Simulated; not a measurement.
# Ge2In4S8, r2SCAN: a self-consistent calculation at fixed positions

Program: an electronic-structure code (development build), plane waves with its own PAW datasets. The cell is a slab in vacuum. It was generated, and needn't be a real material.

## Input

Lengths are in Å, energies in eV and positions fractional. Keys for the starting density, mixing and convergence are left out.

```yaml
crystal:
  lattice:
    - [7.553231, 0.0, 0.0]
    - [3.669882, 6.474277, 0.0]
    - [0.0, 0.0, 22.12427118]
  atoms:
    - { symbol: Ge, position: [0.038543, 0.000374, 0.38419345] }
    - { symbol: Ge, position: [0.277436, 0.358024, 0.43238182] }
    - { symbol: In, position: [0.825639, 0.846062, 0.54698524] }
    - { symbol: In, position: [0.302228, 0.883106, 0.54552427] }
    - { symbol: In, position: [0.681844, 0.679343, 0.40349207] }
    - { symbol: In, position: [0.882947, 0.33684, 0.54836683] }
    - { symbol: S, position: [0.565896, 0.511344, 0.48255714] }
    - { symbol: S, position: [0.699305, 0.224906, 0.61580655] }
    - { symbol: S, position: [0.675484, 0.725057, 0.58580365] }
    - { symbol: S, position: [0.13551, 0.761644, 0.60443511] }
    - { symbol: S, position: [0.012419, 0.509325, 0.4871188] }
    - { symbol: S, position: [0.102862, 0.170426, 0.60520771] }
    - { symbol: S, position: [0.518777, 0.013955, 0.47293085] }
    - { symbol: S, position: [0.010181, 0.985058, 0.48362241] }
kpoints:
  mp_grid: { grid: [3, 3, 1], shift: [0.0, 0.0, 0.0] }
magnetization:
  spin_polarized: false
scf:
  occupations: { method: fermi_dirac }
  lower_state_search: "off"
hamiltonian:
  pseudopotentials: { kind: paw }
  xc: r2scan
efield:
  axis: 3
  dipole_correction: true
basis:
  ecutwfc: 500
```

## Result

- Free energy: -38292.6221 eV per cell, -2735.1873 eV per atom (its zero depends on the PAW datasets)
- Energy extrapolated to zero smearing: -38292.4646 eV per cell
- Valence electrons: 128
- k-points at the start of the run: 5
- Spin: not polarised

Electrons near each atom are the smooth valence density's integral over a sphere (radii in Å: Ge 1.40, In 1.40, S 1.32). The spheres may overlap, only waves up to 11 Å⁻¹ are summed, and the values aren't ionic charges.

| Atom | Electrons |
|---|---|
| Ge 1 | 12.54 |
| Ge 2 | 12.80 |
| In 3 | 12.06 |
| In 4 | 11.73 |
| In 5 | 11.35 |
| In 6 | 12.16 |
| S 7 | 5.29 |
| S 8 | 5.07 |
| S 9 | 5.83 |
| S 10 | 5.33 |
| S 11 | 5.63 |
| S 12 | 5.77 |
| S 13 | 5.34 |
| S 14 | 5.55 |

Long-wave Fourier components of the smooth valence density, as its integral over the cell times exp(-iG·r), in electrons:

| h k l | d, Å | Re | Im |
|---|---|---|---|
| 0 0 1 | 22.124 | -113 | 0.53 |
| 0 0 2 | 11.062 | 73.5 | -1.95 |
| 0 0 3 | 7.375 | -27.6 | 4.79 |
| 1 0 0 | 6.571 | 18.9 | 6.19 |
| 1 1 0 | 6.477 | 1.09 | -16.6 |
| 0 1 0 | 6.474 | 11.2 | 8.81 |
| 1 0 1 | 6.299 | -20.0 | -4.16 |
| 1 0 -1 | 6.299 | -11.1 | -6.41 |
| 1 1 1 | 6.216 | 2.61 | 17.1 |
| 1 1 -1 | 6.216 | -0.28 | 11.2 |
| 0 1 1 | 6.214 | -8.28 | -6.35 |
| 0 1 -1 | 6.214 | -8.70 | -9.46 |
| 1 0 2 | 5.649 | 15.3 | -0.53 |
| 1 0 -2 | 5.649 | -1.03 | 6.74 |

This state isn't known to be the ground state.
